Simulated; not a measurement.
# Dy2Os4, PBE +U with spin-orbit coupling: a self-consistent calculation at fixed positions

Program: an electronic-structure code (development build), plane waves with its own PAW datasets. The cell is a known structure type with other elements put in, at an estimated volume. It was generated, and needn't be a real material.

## Input

Lengths are in Å, energies in eV and positions fractional. Keys for the starting density, mixing and convergence are left out.

```yaml
crystal:
  lattice:
    - [0.0, 3.744127, 3.744127]
    - [3.744127, 0.0, 3.744127]
    - [3.744127, 3.744127, 0.0]
  atoms:
    - { symbol: Dy, position: [0.0, 0.0, 0.0] }
    - { symbol: Dy, position: [0.25, 0.25, 0.25] }
    - { symbol: Os, position: [0.625, 0.625, 0.625] }
    - { symbol: Os, position: [0.125, 0.625, 0.625] }
    - { symbol: Os, position: [0.625, 0.625, 0.125] }
    - { symbol: Os, position: [0.625, 0.125, 0.625] }
kpoints:
  mp_grid: { grid: [4, 4, 4], shift: [0.0, 0.0, 0.0] }
magnetization:
  noncollinear: true
  spin_orbit: true
scf:
  occupations: { method: fermi_dirac }
hamiltonian:
  pseudopotentials: { kind: paw_fr }
  xc: pbe
  hubbard:
    projectors: all-electron-ortho-atomic
    sites: [{ species: Os, l: d, u_eff: 2.5 }]
    double_counting: amf
basis:
  ecutwfc: 420
```

## Result

- Free energy: -66886.6029 eV per cell, -11147.7671 eV per atom (its zero depends on the PAW datasets)
- Energy extrapolated to zero smearing: -66886.1101 eV per cell
- Valence electrons: 104
- k-points at the start of the run: 8
- Spin: spinor wavefunctions, with every site's spin moment under 0.01 μB

Electrons near each atom are the smooth valence density's integral over a sphere (radii in Å: Dy 1.40, Os 1.40). The spheres may overlap, only waves up to 11 Å⁻¹ are summed, and the values aren't ionic charges.

| Atom | Electrons |
|---|---|
| Dy 1 | 18.06 |
| Dy 2 | 18.06 |
| Os 3 | 15.07 |
| Os 4 | 15.07 |
| Os 5 | 15.07 |
| Os 6 | 15.07 |

Eigenvalues of the Hubbard occupation matrices (spin and orbital together):

- Os 3 5d: 0.58 0.58 0.59 0.59 0.67 0.67 0.76 0.76 0.81 0.81
- Os 4 5d: 0.58 0.58 0.59 0.59 0.67 0.67 0.76 0.76 0.81 0.81
- Os 5 5d: 0.58 0.58 0.59 0.59 0.67 0.67 0.76 0.76 0.81 0.81
- Os 6 5d: 0.58 0.58 0.59 0.59 0.67 0.67 0.76 0.76 0.81 0.81

Long-wave Fourier components of the smooth valence density, as the integral over the cell of the density times exp(-iG·r), in electrons:

| h k l | d, Å | Re | Im |
|---|---|---|---|
| 0 0 1 | 4.323 | -1.36 | 1.36 |
| 0 1 0 | 4.323 | -1.36 | 1.36 |
| 1 0 0 | 4.323 | -1.36 | 1.36 |
| 1 1 1 | 4.323 | -1.36 | -1.36 |
| 0 1 -1 | 2.647 | 22.7 | 0.00 |
| 1 0 -1 | 2.647 | 22.7 | 0.00 |
| 1 1 2 | 2.647 | 22.7 | 0.00 |
| 1 2 1 | 2.647 | 22.7 | 0.00 |
| 1 -1 0 | 2.647 | 22.7 | 0.00 |
| 2 1 1 | 2.647 | 22.7 | 0.00 |
| 0 1 2 | 2.258 | 18.7 | 18.7 |
| 0 2 1 | 2.258 | 18.7 | 18.7 |
| 1 0 2 | 2.258 | 18.7 | 18.7 |
| 1 1 -1 | 2.258 | 18.7 | -18.7 |

A later search on this cell and these settings reached a state 901 meV per atom lower, so the state above isn't the ground state. An open f shell has many self-consistent states, and a run often ends in a higher one.
